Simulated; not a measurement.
# Eu2C4, PBE +U: a self-consistent calculation at fixed positions

Program: an electronic-structure code (development build), plane waves with its own PAW datasets. The cell is a known structure type with other elements put in, at an estimated volume. It was generated, and needn't be a real material.

## Input

Lengths are in Å, energies in eV and positions fractional. Keys for the starting density, mixing and convergence are left out.

```yaml
crystal:
  lattice:
    - [0.0, 3.836589, 0.0]
    - [7.673178, 0.0, 0.0]
    - [1.9182945, 1.9182945, -3.23781511]
  atoms:
    - { symbol: Eu, position: [0.0, 0.0, 0.0] }
    - { symbol: Eu, position: [0.0, 0.5, 0.0] }
    - { symbol: C, position: [0.3957, 0.19785, 0.2086] }
    - { symbol: C, position: [0.3957, 0.69785, 0.2086] }
    - { symbol: C, position: [0.6043, 0.30215, 0.7914] }
    - { symbol: C, position: [0.6043, 0.80215, 0.7914] }
kpoints:
  mp_grid: { grid: [5, 3, 6], shift: [0.5, 0.5, 0.0] }
magnetization:
  spin_polarized: true
scf:
  occupations: { method: methfessel_paxton, width: 0.1525 }
hamiltonian:
  pseudopotentials: { kind: paw }
  xc: pbe
  hubbard:
    projectors: all-electron-ortho-atomic
    sites: [{ species: Eu, l: f, u_eff: 4.54 }]
basis:
  ecutwfc: 420
```

## Result

- Free energy: -18535.2893 eV per cell, -3089.2149 eV per atom (its zero depends on the PAW datasets)
- Energy extrapolated to zero smearing: -18535.2885 eV per cell
- Valence electrons: 50
- k-points at the start of the run: 46
- Spin: collinear
- Total spin moment of the cell: about 13.7 μB

Electrons near each atom are the smooth valence density's integral over a sphere (radii in Å: Eu 1.40, C 1.06). The spheres may overlap, only waves up to 11 Å⁻¹ are summed, and the values aren't ionic charges. The spin moments are the program's own, from other spheres that don't overlap.

| Atom | Electrons | Spin moment, μB |
|---|---|---|
| Eu 1 | 14.84 | 6.56 |
| Eu 2 | 14.84 | 6.56 |
| C 3 | 4.05 | -0.01 |
| C 4 | 4.05 | -0.01 |
| C 5 | 4.05 | -0.01 |
| C 6 | 4.05 | -0.01 |

Long-wave Fourier components of the smooth valence density, as its integral over the cell times exp(-iG·r), in electrons:

| h k l | d, Å | Re | Im |
|---|---|---|---|
| 0 2 0 | 3.301 | 12.9 | 0.00 |
| 1 0 0 | 3.301 | 12.9 | 0.00 |
| 0 2 1 | 3.301 | 12.9 | 0.00 |
| 1 0 1 | 3.301 | 12.9 | 0.00 |
| 0 0 1 | 3.238 | 23.1 | 0.00 |
| 1 2 1 | 2.713 | 26.3 | 0.00 |
| 1 -2 0 | 2.713 | 26.4 | 0.00 |
| 1 2 0 | 2.079 | 14.0 | 0.00 |
| 1 -2 1 | 2.079 | 14.0 | 0.00 |
| 1 -2 -1 | 2.079 | 14.0 | 0.00 |
| 1 2 2 | 2.079 | 14.0 | 0.00 |
| 0 4 1 | 1.918 | 15.6 | 0.00 |
| 2 0 1 | 1.918 | 15.6 | 0.00 |
| 0 2 -1 | 1.881 | 12.2 | 0.00 |

This state isn't known to be the ground state.
